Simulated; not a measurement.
# Li2S2O6F2, r2SCAN: a self-consistent calculation at fixed positions

Program: an electronic-structure code (development build), plane waves with its own PAW datasets. The cell is a slab in vacuum. It was generated, and needn't be a real material.

## Input

Lengths are in Å, energies in eV and positions fractional. Keys for the starting density, mixing and convergence are left out.

```yaml
crystal:
  lattice:
    - [5.856821, 0.0, 0.0]
    - [0.054131, 5.101698, 0.0]
    - [0.0, 0.0, 22.46863639]
  atoms:
    - { symbol: Li, position: [0.877039, 0.026898, 0.51270401] }
    - { symbol: Li, position: [0.209183, 0.990281, 0.42098274] }
    - { symbol: S, position: [0.376497, 0.695955, 0.540224] }
    - { symbol: S, position: [0.734942, 0.260695, 0.3913155] }
    - { symbol: O, position: [0.29257, 0.782901, 0.6086845] }
    - { symbol: O, position: [0.496356, 0.214898, 0.41483633] }
    - { symbol: O, position: [0.896129, 0.20142, 0.58661819] }
    - { symbol: O, position: [0.572714, 0.787354, 0.52098924] }
    - { symbol: F, position: [0.330771, 0.42836, 0.5401189] }
    - { symbol: F, position: [0.742537, 0.583735, 0.40124703] }
    - { symbol: O, position: [0.178104, 0.818832, 0.50680923] }
    - { symbol: O, position: [0.899686, 0.168785, 0.43293264] }
kpoints:
  mp_grid: { grid: [3, 4, 1], shift: [0.5, 0.5, 0.0] }
magnetization:
  spin_polarized: false
scf:
  occupations: { method: fermi_dirac }
hamiltonian:
  pseudopotentials: { kind: paw }
  xc: r2scan
basis:
  ecutwfc: 500
efield:
  axis: 3
  dipole_correction: true
  amplitude: -0.001
```

## Result

- Free energy: -7243.3898 eV per cell, -603.6158 eV per atom (its zero depends on the PAW datasets)
- Energy extrapolated to zero smearing: -7243.1926 eV per cell
- Valence electrons: 68
- k-points at the start of the run: 6
- Spin: not polarised

Electrons near each atom are the smooth valence density's integral over a sphere (radii in Å: Li 1.40, S 1.32, O 0.95, F 0.96). The spheres may overlap, only waves up to 11 Å⁻¹ are summed, and the values aren't ionic charges.

| Atom | Electrons |
|---|---|
| Li 1 | 3.31 |
| Li 2 | 2.74 |
| S 3 | 10.79 |
| S 4 | 8.22 |
| O 5 | 5.54 |
| O 6 | 5.88 |
| O 7 | 5.21 |
| O 8 | 6.16 |
| F 9 | 7.00 |
| F 10 | 6.78 |
| O 11 | 5.92 |
| O 12 | 6.06 |

Long-wave Fourier components of the smooth valence density, as its integral over the cell times exp(-iG·r), in electrons:

| h k l | d, Å | Re | Im |
|---|---|---|---|
| 0 0 1 | 22.469 | -60.4 | -3.17 |
| 0 0 2 | 11.234 | 40.6 | 4.29 |
| 0 0 3 | 7.489 | -16.4 | -2.39 |
| 1 0 0 | 5.856 | -5.35 | 0.37 |
| 1 0 1 | 5.667 | 15.4 | 1.58 |
| 1 0 -1 | 5.667 | -5.60 | 0.30 |
| 0 0 4 | 5.617 | -3.81 | -2.07 |
| 1 0 2 | 5.193 | -20.4 | -4.75 |
| 1 0 -2 | 5.193 | 12.9 | -3.66 |
| 0 1 0 | 5.102 | 1.92 | 0.10 |
| 0 1 1 | 4.975 | -9.28 | -0.20 |
| 0 1 -1 | 4.975 | 5.16 | -2.00 |
| 0 1 2 | 4.645 | 14.0 | 3.06 |
| 0 1 -2 | 4.645 | -9.30 | 4.45 |

This state isn't known to be the ground state.
